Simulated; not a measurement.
# LiBaCd2, PBE: a self-consistent calculation at fixed positions

Program: an electronic-structure code (development build), plane waves with its own PAW datasets. The cell is a known structure type with other elements put in, then strained and with its atoms displaced. It was generated, and needn't be a real material.

## Input

Lengths are in Å, energies in eV and positions fractional. Keys for the starting density, mixing and convergence are left out.

```yaml
crystal:
  lattice:
    - [0.110664, 3.607477, 3.673879]
    - [3.743036, 0.051074, 3.733469]
    - [3.786886, 3.710916, 0.007225]
  atoms:
    - { symbol: Li, position: [0.745584, 0.759776, 0.755066] }
    - { symbol: Ba, position: [0.265518, 0.238569, 0.237634] }
    - { symbol: Cd, position: [0.500152, 0.508608, 0.478769] }
    - { symbol: Cd, position: [0.998364, 0.988352, 0.016933] }
kpoints:
  mp_grid: { grid: [4, 4, 4], shift: [0.0, 0.5, 0.0] }
magnetization:
  spin_polarized: false
scf:
  occupations: { method: fermi_dirac, width: 0.032 }
  lower_state_search: "off"
hamiltonian:
  pseudopotentials: { kind: paw }
  xc: pbe
basis:
  ecutwfc: 420
```

## Result

- Free energy: -22663.3471 eV per cell, -5665.8368 eV per atom (its zero depends on the PAW datasets)
- Energy extrapolated to zero smearing: -22663.3428 eV per cell
- Valence electrons: 53
- k-points at the start of the run: 32
- Spin: not polarised

Electrons near each atom are the smooth valence density's integral over a sphere (radii in Å: Li 1.40, Ba 1.40, Cd 1.40). The spheres may overlap, only waves up to 11 Å⁻¹ are summed, and the values aren't ionic charges.

| Atom | Electrons |
|---|---|
| Li 1 | 2.54 |
| Ba 2 | 7.52 |
| Cd 3 | 18.78 |
| Cd 4 | 18.79 |

Long-wave Fourier components of the smooth valence density, as its integral over the cell times exp(-iG·r), in electrons:

| h k l | d, Å | Re | Im |
|---|---|---|---|
| 1 1 1 | 4.314 | -0.40 | 1.80 |
| 0 0 1 | 4.304 | 0.56 | -7.32 |
| 0 1 0 | 4.234 | 0.51 | -1.28 |
| 1 0 0 | 4.144 | -0.58 | -3.03 |
| 0 1 1 | 3.707 | 23.6 | 0.19 |
| 1 1 0 | 3.699 | 23.5 | 0.62 |
| 1 0 1 | 3.631 | 23.3 | 0.65 |
| 1 1 2 | 2.650 | 28.4 | 1.17 |
| 1 2 1 | 2.643 | 28.7 | 1.01 |
| 0 1 -1 | 2.611 | 28.0 | -0.16 |
| 1 0 -1 | 2.595 | 28.0 | -0.54 |
| 2 1 1 | 2.572 | 28.0 | 0.60 |
| 1 -1 0 | 2.541 | 27.6 | -0.36 |
| 1 2 2 | 2.266 | 0.70 | -2.35 |

This state isn't known to be the ground state.
